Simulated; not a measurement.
# O6Tb2H6, PBE: a self-consistent calculation at fixed positions

Program: an electronic-structure code (development build), plane waves with its own PAW datasets. The cell matches entry 2106244 of the Crystallography Open Database, at 1.000 times its volume per atom.

## Input

Lengths are in Å, energies in eV and positions fractional. Keys for the starting density, mixing and convergence are left out.

```yaml
crystal:
  lattice:
    - [6.307552, 0.0, 0.0]
    - [-3.153776, 5.462502, 0.0]
    - [0.0, 0.0, 3.599744]
  atoms:
    - { symbol: O, position: [0.3946, 0.3117, 0.25] }
    - { symbol: O, position: [0.0829, 0.3946, 0.75] }
    - { symbol: O, position: [0.6883, 0.0829, 0.25] }
    - { symbol: O, position: [0.6054, 0.6883, 0.75] }
    - { symbol: O, position: [0.9171, 0.6054, 0.25] }
    - { symbol: O, position: [0.3117, 0.9171, 0.75] }
    - { symbol: Tb, position: [0.3333, 0.6667, 0.25] }
    - { symbol: Tb, position: [0.6666, 0.3333, 0.75] }
    - { symbol: H, position: [0.2754, 0.1426, 0.25] }
    - { symbol: H, position: [0.1328, 0.2754, 0.75] }
    - { symbol: H, position: [0.8574, 0.1328, 0.25] }
    - { symbol: H, position: [0.7246, 0.8574, 0.75] }
    - { symbol: H, position: [0.8672, 0.7246, 0.25] }
    - { symbol: H, position: [0.1426, 0.8672, 0.75] }
kpoints:
  mp_grid: { grid: [4, 4, 5], shift: [0.0, 0.0, 0.5] }
magnetization:
  spin_polarized: false
scf:
  occupations: { method: fermi_dirac }
  lower_state_search: "off"
hamiltonian:
  pseudopotentials: { kind: paw }
  xc: pbe
basis:
  ecutwfc: 420
```

## Result

- Free energy: -23386.9634 eV per cell, -1670.4974 eV per atom (its zero depends on the PAW datasets)
- Energy extrapolated to zero smearing: -23386.1611 eV per cell
- Valence electrons: 80
- k-points at the start of the run: 30
- Spin: not polarised

Electrons near each atom are the smooth valence density's integral over a sphere (radii in Å: O 0.95, Tb 1.40, H 0.66). The spheres may overlap, only waves up to 11 Å⁻¹ are summed, and the values aren't ionic charges.

| Atom | Electrons |
|---|---|
| O 1 | 5.87 |
| O 2 | 5.87 |
| O 3 | 5.87 |
| O 4 | 5.87 |
| O 5 | 5.87 |
| O 6 | 5.87 |
| Tb 7 | 16.76 |
| Tb 8 | 16.76 |
| H 9 | 1.11 |
| H 10 | 1.11 |
| H 11 | 1.11 |
| H 12 | 1.11 |
| H 13 | 1.11 |
| H 14 | 1.11 |

Long-wave Fourier components of the smooth valence density, as its integral over the cell times exp(-iG·r), in electrons:

| h k l | d, Å | Re | Im |
|---|---|---|---|
| 0 1 0 | 5.463 | -17.5 | 0.00 |
| 1 0 0 | 5.463 | -17.5 | 0.00 |
| 1 -1 0 | 5.463 | -17.5 | 0.00 |
| 1 1 0 | 3.154 | 12.6 | 0.01 |
| 1 -2 0 | 3.154 | 12.6 | 0.01 |
| 2 -1 0 | 3.154 | 12.6 | 0.02 |
| 0 1 1 | 3.006 | 12.2 | 0.00 |
| 0 1 -1 | 3.006 | -12.2 | 0.00 |
| 1 0 1 | 3.006 | -12.2 | -0.01 |
| 1 0 -1 | 3.006 | 12.2 | 0.01 |
| 1 -1 1 | 3.006 | 12.2 | 0.01 |
| 1 -1 -1 | 3.006 | -12.2 | -0.01 |
| 0 2 0 | 2.731 | -11.9 | 0.00 |
| 2 0 0 | 2.731 | -11.9 | -0.01 |

This state isn't known to be the ground state.
